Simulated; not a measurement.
# Si2C2, HSE06: a self-consistent calculation at fixed positions

Program: an electronic-structure code (development build), plane waves with its own PAW datasets. The cell is a known structure type with other elements put in, at an estimated volume. It was generated, and needn't be a real material.

## Input

Lengths are in Å, energies in eV and positions fractional. Keys for the starting density, mixing and convergence are left out.

```yaml
crystal:
  lattice:
    - [3.842505, 0.0, 0.0]
    - [-1.921253, 3.32771, 0.0]
    - [0.0, 0.0, 5.417632]
  atoms:
    - { symbol: Si, position: [0.3333, 0.6667, 0.075] }
    - { symbol: Si, position: [0.6667, 0.3333, 0.925] }
    - { symbol: C, position: [0.3333, 0.6667, 0.337963] }
    - { symbol: C, position: [0.6667, 0.3333, 0.662037] }
kpoints:
  mp_grid: { grid: [3, 3, 2], shift: [0, 0, 0] }
magnetization:
  spin_polarized: false
scf:
  occupations: { method: fermi_dirac }
hamiltonian:
  pseudopotentials: { kind: paw }
  xc: hse06
basis:
  ecutwfc: 420
```

## Result

The hybrid ran on the mesh above. Its free energy and density were then corrected to a 5×5×4 mesh, by adding the change that a PBE run showed between the two meshes.

- Free energy: -1757.1201 eV per cell, -439.2800 eV per atom (its zero depends on the PAW datasets)
- Valence electrons: 16
- k-points at the start of the run: 8
- Spin: not polarised

Electrons near each atom are the smooth valence density's integral over a sphere (radii in Å: Si 1.40, C 1.06). The spheres may overlap, only waves up to 11 Å⁻¹ are summed, and the values aren't ionic charges.

| Atom | Electrons |
|---|---|
| Si 1 | 4.74 |
| Si 2 | 4.74 |
| C 3 | 3.69 |
| C 4 | 3.69 |

Long-wave Fourier components of the smooth valence density, as its integral over the cell times exp(-iG·r), in electrons:

| h k l | d, Å | Re | Im |
|---|---|---|---|
| 0 0 1 | 5.418 | 0.99 | 0.00 |
| 0 1 0 | 3.328 | -3.95 | 0.00 |
| 1 0 0 | 3.328 | -3.95 | 0.00 |
| 1 -1 0 | 3.328 | -3.95 | 0.00 |
| 0 1 1 | 2.836 | 4.27 | 0.00 |
| 0 1 -1 | 2.836 | -3.78 | 0.00 |
| 1 0 1 | 2.836 | -3.78 | 0.00 |
| 1 0 -1 | 2.836 | 4.27 | 0.00 |
| 1 -1 1 | 2.836 | 4.27 | 0.00 |
| 1 -1 -1 | 2.836 | -3.78 | 0.00 |
| 0 0 2 | 2.709 | -1.37 | 0.00 |
| 0 1 2 | 2.101 | -0.73 | 0.00 |
| 0 1 -2 | 2.101 | 2.12 | 0.00 |
| 1 0 2 | 2.101 | 2.12 | 0.00 |

This state isn't known to be the ground state.
